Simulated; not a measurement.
# Ga2O6La2, PBE: a self-consistent calculation at fixed positions

Program: an electronic-structure code (development build), plane waves with its own PAW datasets. The cell is strained, with displaced atoms. It was generated, and needn't be a real material.

## Input

Lengths are in Å, energies in eV and positions fractional. Keys for the starting density, mixing and convergence are left out.

```yaml
crystal:
  lattice:
    - [2.800855, 1.524427, 4.563724]
    - [-2.764261, 1.55746, 4.529269]
    - [0.046905, -3.212195, 4.593067]
  atoms:
    - { symbol: Ga, position: [0.015669, 0.964445, 0.040022] }
    - { symbol: Ga, position: [0.485147, 0.507608, 0.504019] }
    - { symbol: O, position: [0.787413, 0.670386, 0.230412] }
    - { symbol: O, position: [0.319826, 0.816586, 0.662914] }
    - { symbol: O, position: [0.702885, 0.289936, 0.769308] }
    - { symbol: O, position: [0.217779, 0.303531, 0.721505] }
    - { symbol: O, position: [0.772391, 0.160823, 0.28798] }
    - { symbol: O, position: [0.295908, 0.694919, 0.218202] }
    - { symbol: La, position: [0.255713, 0.274227, 0.225857] }
    - { symbol: La, position: [0.734966, 0.764064, 0.738401] }
kpoints:
  mp_grid: { grid: [4, 4, 4], shift: [0.0, 0.5, 0.5] }
magnetization:
  spin_polarized: false
scf:
  occupations: { method: fermi_dirac }
  lower_state_search: "off"
hamiltonian:
  pseudopotentials: { kind: paw }
  xc: pbe
basis:
  ecutwfc: 420
```

## Result

- Free energy: -23480.7819 eV per cell, -2348.0782 eV per atom (its zero depends on the PAW datasets)
- Energy extrapolated to zero smearing: -23480.7819 eV per cell
- Valence electrons: 84
- k-points at the start of the run: 32
- Spin: not polarised

Electrons near each atom are the smooth valence density's integral over a sphere (radii in Å: Ga 1.40, O 0.95, La 1.40). The spheres may overlap, only waves up to 11 Å⁻¹ are summed, and the values aren't ionic charges.

| Atom | Electrons |
|---|---|
| Ga 1 | 13.10 |
| Ga 2 | 13.52 |
| O 3 | 5.75 |
| O 4 | 5.72 |
| O 5 | 5.68 |
| O 6 | 5.72 |
| O 7 | 5.79 |
| O 8 | 5.80 |
| La 9 | 8.20 |
| La 10 | 8.21 |

Long-wave Fourier components of the smooth valence density, as the integral over the cell of the density times exp(-iG·r), in electrons:

| h k l | d, Å | Re | Im |
|---|---|---|---|
| 1 1 1 | 4.561 | 3.34 | -1.90 |
| 0 1 0 | 4.523 | -3.19 | 2.70 |
| 0 0 1 | 4.516 | -2.48 | -2.86 |
| 1 0 0 | 4.512 | -3.19 | -1.59 |
| 1 0 1 | 3.982 | 17.8 | -4.94 |
| 0 1 1 | 3.916 | 17.1 | -0.24 |
| 1 1 0 | 3.868 | 17.0 | 0.84 |
| 1 1 2 | 2.802 | 15.1 | -1.07 |
| 2 1 1 | 2.782 | 14.5 | -5.91 |
| 1 -1 0 | 2.782 | 15.8 | 2.07 |
| 0 1 -1 | 2.767 | 12.2 | 2.20 |
| 1 2 1 | 2.765 | 18.5 | -1.18 |
| 1 0 -1 | 2.739 | 16.5 | 6.08 |
| 2 1 2 | 2.402 | -1.06 | -4.26 |

This state isn't known to be the ground state.
